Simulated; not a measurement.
# Ce12Al4, r2SCAN: a self-consistent calculation at fixed positions

Program: an electronic-structure code (development build), plane waves with its own PAW datasets. The cell is strained, with displaced atoms. It was generated, and needn't be a real material.

## Input

Lengths are in Å, energies in eV and positions fractional. Keys for the starting density, mixing and convergence are left out.

```yaml
crystal:
  lattice:
    - [12.5331804, 0.06018838, -0.12691816]
    - [0.02577984, 5.37407948, -0.01636754]
    - [-0.03245971, -0.02080786, 6.88921186]
  atoms:
    - { symbol: Ce, position: [0.65491711, 0.25371751, 0.49425406] }
    - { symbol: Ce, position: [0.35067329, 0.74970763, 0.50622257] }
    - { symbol: Ce, position: [0.18821736, 0.25096487, 0.03904639] }
    - { symbol: Ce, position: [0.80761174, 0.75112526, 0.95876888] }
    - { symbol: Ce, position: [0.4354216, 0.24869851, 0.79004317] }
    - { symbol: Ce, position: [0.56318934, 0.74520838, 0.21383336] }
    - { symbol: Al, position: [0.15529297, 0.25153985, 0.49464473] }
    - { symbol: Al, position: [0.84474485, 0.74769935, 0.502059] }
    - { symbol: Ce, position: [0.9367677, 0.24326951, 0.22102187] }
    - { symbol: Ce, position: [0.06032244, 0.74892679, 0.78607859] }
    - { symbol: Al, position: [0.69058716, 0.2531347, 0.95468086] }
    - { symbol: Al, position: [0.31124007, 0.74767978, 0.05044846] }
    - { symbol: Ce, position: [0.40077777, 0.24841447, 0.26467567] }
    - { symbol: Ce, position: [0.60014798, 0.75081331, 0.73181111] }
    - { symbol: Ce, position: [0.92768663, 0.24950689, 0.73596046] }
    - { symbol: Ce, position: [0.07234854, 0.74911324, 0.26159749] }
kpoints:
  mp_grid: { grid: [2, 4, 3], shift: [0.0, 0.0, 0.0] }
magnetization:
  spin_polarized: false
scf:
  occupations: { method: methfessel_paxton, width: 0.0249 }
  lower_state_search: standard
hamiltonian:
  pseudopotentials: { kind: paw }
  xc: r2scan
basis:
  ecutwfc: 500
```

## Result

- Free energy: -81237.4316 eV per cell, -5077.3395 eV per atom (its zero depends on the PAW datasets)
- Energy extrapolated to zero smearing: -81237.4313 eV per cell
- Valence electrons: 156
- k-points at the start of the run: 14
- Spin: not polarised

Electrons near each atom are the smooth valence density's integral over a sphere (radii in Å: Ce 1.40, Al 1.40). The spheres may overlap, only waves up to 11 Å⁻¹ are summed, and the values aren't ionic charges.

| Atom | Electrons |
|---|---|
| Ce 1 | 9.38 |
| Ce 2 | 9.40 |
| Ce 3 | 9.44 |
| Ce 4 | 9.45 |
| Ce 5 | 9.38 |
| Ce 6 | 9.39 |
| Al 7 | 1.87 |
| Al 8 | 1.88 |
| Ce 9 | 9.40 |
| Ce 10 | 9.41 |
| Al 11 | 1.97 |
| Al 12 | 1.97 |
| Ce 13 | 9.51 |
| Ce 14 | 9.52 |
| Ce 15 | 9.43 |
| Ce 16 | 9.43 |

Long-wave Fourier components of the smooth valence density, as its integral over the cell times exp(-iG·r), in electrons:

| h k l | d, Å | Re | Im |
|---|---|---|---|
| 1 0 0 | 12.532 | -1.58 | 0.50 |
| 0 0 1 | 6.888 | 4.25 | -0.14 |
| 2 0 0 | 6.266 | 19.2 | 0.22 |
| 1 0 -1 | 6.075 | 23.2 | -0.60 |
| 1 0 1 | 5.999 | 2.86 | -0.43 |
| 0 1 0 | 5.374 | -0.10 | 0.01 |
| 1 1 0 | 4.956 | -3.83 | -0.42 |
| 1 -1 0 | 4.922 | 4.70 | 0.37 |
| 2 0 -1 | 4.670 | -3.13 | -0.28 |
| 2 0 1 | 4.601 | -3.58 | -0.62 |
| 0 1 -1 | 4.249 | 3.65 | 0.09 |
| 0 1 1 | 4.225 | -3.27 | 0.04 |
| 3 0 0 | 4.177 | 8.61 | -1.23 |
| 2 1 0 | 4.098 | 17.1 | 1.13 |

This state isn't known to be the ground state.
